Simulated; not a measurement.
# Al2Nd2, r2SCAN +U: a self-consistent calculation at fixed positions

Program: an electronic-structure code (development build), plane waves with its own PAW datasets. The cell matches entry 9008801 of the Crystallography Open Database, at 1.016 times its volume per atom.

## Input

Lengths are in Å, energies in eV and positions fractional. Keys for the starting density, mixing and convergence are left out.

```yaml
crystal:
  lattice:
    - [3.74954072, 3.74954072, 0.0]
    - [0.0, 3.74954072, 3.74954072]
    - [3.74954072, 0.0, 3.74954072]
  atoms:
    - { symbol: Al, position: [0.0, 0.0, 0.0] }
    - { symbol: Al, position: [0.5, 0.5, 0.5] }
    - { symbol: Nd, position: [0.25, 0.25, 0.25], spin: 3.0 }
    - { symbol: Nd, position: [0.75, 0.75, 0.75], spin: -3.0 }
kpoints:
  mp_grid: { grid: [4, 4, 4], shift: [0.0, 0.0, 0.0] }
magnetization:
  spin_polarized: true
scf:
  occupations: { method: fermi_dirac, width: 0.0135 }
hamiltonian:
  pseudopotentials: { kind: paw }
  xc: r2scan
  hubbard:
    projectors: all-electron-ortho-atomic
    sites: [{ species: Nd, l: f, u: 5.83, j: 0.9 }]
basis:
  ecutwfc: 500
```

## Result

- Free energy: -15774.5979 eV per cell, -3943.6495 eV per atom (its zero depends on the PAW datasets)
- Energy extrapolated to zero smearing: -15774.5970 eV per cell
- Valence electrons: 34
- k-points at the start of the run: 36 (the crystal's symmetry wasn't imposed)
- Spin: collinear
- Total spin moment of the cell: about 0.0 μB

Electrons near each atom are the smooth valence density's integral over a sphere (radii in Å: Al 1.40, Nd 1.40). The spheres may overlap, only waves up to 11 Å⁻¹ are summed, and the values aren't ionic charges. The spin moments are the program's own, from other spheres that don't overlap.

| Atom | Electrons | Spin moment, μB |
|---|---|---|
| Al 1 | 1.91 | 0.00 |
| Al 2 | 1.91 | 0.00 |
| Nd 3 | 11.46 | 3.08 |
| Nd 4 | 11.46 | -3.08 |

Long-wave Fourier components of the smooth valence density, as its integral over the cell times exp(-iG·r), in electrons:

| h k l | d, Å | Re | Im |
|---|---|---|---|
| 1 1 0 | 3.749 | -14.3 | 0.00 |
| 0 1 1 | 3.749 | -14.3 | 0.00 |
| 1 0 1 | 3.749 | -14.3 | 0.00 |
| 1 2 1 | 2.651 | 11.2 | 0.00 |
| 1 -1 0 | 2.651 | 11.2 | 0.00 |
| 2 1 1 | 2.651 | 11.2 | 0.00 |
| 0 1 -1 | 2.651 | 11.2 | 0.00 |
| 1 0 -1 | 2.651 | 11.2 | 0.00 |
| 1 1 2 | 2.651 | 11.2 | 0.00 |
| 0 2 0 | 2.165 | -8.00 | 0.00 |
| 2 0 0 | 2.165 | -7.99 | 0.00 |
| 0 0 2 | 2.165 | -7.99 | 0.00 |
| 2 2 2 | 2.165 | -7.99 | 0.00 |
| 2 2 0 | 1.875 | 5.08 | 0.00 |

This state isn't known to be the ground state. An open f shell has many self-consistent states, and a run often ends in a higher one.
